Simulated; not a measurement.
# P3Sc3Sr2F2Hg2S4, PBE: a self-consistent calculation at fixed positions

Program: an electronic-structure code (development build), plane waves with its own PAW datasets. The cell is a stack of two films. It was generated, and needn't be a real material.

## Input

Lengths are in Å, energies in eV and positions fractional. Keys for the starting density, mixing and convergence are left out.

```yaml
crystal:
  lattice:
    - [3.843455, -0.086792, -0.143174]
    - [0.086792, -3.692427, 0.098563]
    - [-0.846419, -0.582688, 23.460985]
  atoms:
    - { symbol: P, position: [0.899039, 0.666399, 0.054303] }
    - { symbol: P, position: [0.373395, 0.155181, 0.160546] }
    - { symbol: P, position: [0.903789, 0.659695, 0.272535] }
    - { symbol: Sc, position: [0.400577, 0.174893, 0.054697] }
    - { symbol: Sc, position: [0.897735, 0.671004, 0.16115] }
    - { symbol: Sc, position: [0.410876, 0.156752, 0.270611] }
    - { symbol: Sr, position: [0.238065, 0.565584, 0.726049] }
    - { symbol: Sr, position: [0.738429, 0.076495, 0.597135] }
    - { symbol: F, position: [0.233046, 0.049397, 0.661049] }
    - { symbol: F, position: [0.712293, 0.560876, 0.662774] }
    - { symbol: Hg, position: [0.217899, 0.585308, 0.426579] }
    - { symbol: Hg, position: [0.722578, 0.032319, 0.89467] }
    - { symbol: S, position: [0.243435, 0.568437, 0.902653] }
    - { symbol: S, position: [0.724798, 0.05967, 0.420352] }
    - { symbol: S, position: [0.233067, 0.580157, 0.544288] }
    - { symbol: S, position: [0.733735, 0.062408, 0.780278] }
kpoints:
  mp_grid: { grid: [5, 5, 1], shift: [0.5, 0.5, 0.0] }
magnetization:
  spin_polarized: false
scf:
  occupations: { method: fermi_dirac }
  lower_state_search: "off"
hamiltonian:
  pseudopotentials: { kind: paw }
  xc: pbe
basis:
  ecutwfc: 420
```

## Result

- Free energy: -48629.9082 eV per cell, -3039.3693 eV per atom (its zero depends on the PAW datasets)
- Energy extrapolated to zero smearing: -48629.7503 eV per cell
- Valence electrons: 146
- k-points at the start of the run: 13
- Spin: not polarised

Electrons near each atom are the smooth valence density's integral over a sphere (radii in Å: P 1.39, Sc 1.40, Sr 1.40, F 0.96, Hg 1.40, S 1.32). The spheres may overlap, only waves up to 11 Å⁻¹ are summed, and the values aren't ionic charges.

| Atom | Electrons |
|---|---|
| P 1 | 4.61 |
| P 2 | 4.75 |
| P 3 | 4.57 |
| Sc 4 | 9.57 |
| Sc 5 | 9.70 |
| Sc 6 | 9.53 |
| Sr 7 | 8.17 |
| Sr 8 | 8.17 |
| F 9 | 6.76 |
| F 10 | 6.75 |
| Hg 11 | 18.49 |
| Hg 12 | 18.51 |
| S 13 | 5.19 |
| S 14 | 5.19 |
| S 15 | 5.23 |
| S 16 | 5.24 |

Long-wave Fourier components of the smooth valence density, as its integral over the cell times exp(-iG·r), in electrons:

| h k l | d, Å | Re | Im |
|---|---|---|---|
| 0 0 1 | 23.387 | -2.77 | 4.28 |
| 0 0 2 | 11.694 | -0.53 | 0.09 |
| 0 0 3 | 7.796 | -0.95 | -0.78 |
| 0 0 4 | 5.847 | -21.8 | 25.5 |
| 0 0 5 | 4.677 | -10.7 | -26.1 |
| 0 0 6 | 3.898 | -31.7 | -6.30 |
| 1 0 0 | 3.832 | -4.52 | -2.64 |
| 1 0 -1 | 3.828 | 7.95 | 19.0 |
| 1 0 1 | 3.737 | -17.1 | 16.0 |
| 1 0 -2 | 3.725 | 1.27 | -2.14 |
| 0 1 0 | 3.686 | 4.47 | 1.31 |
| 0 1 1 | 3.671 | 19.0 | 1.36 |
| 0 1 -1 | 3.611 | 15.4 | -17.2 |
| 0 1 2 | 3.571 | -3.56 | 5.54 |

This state isn't known to be the ground state.
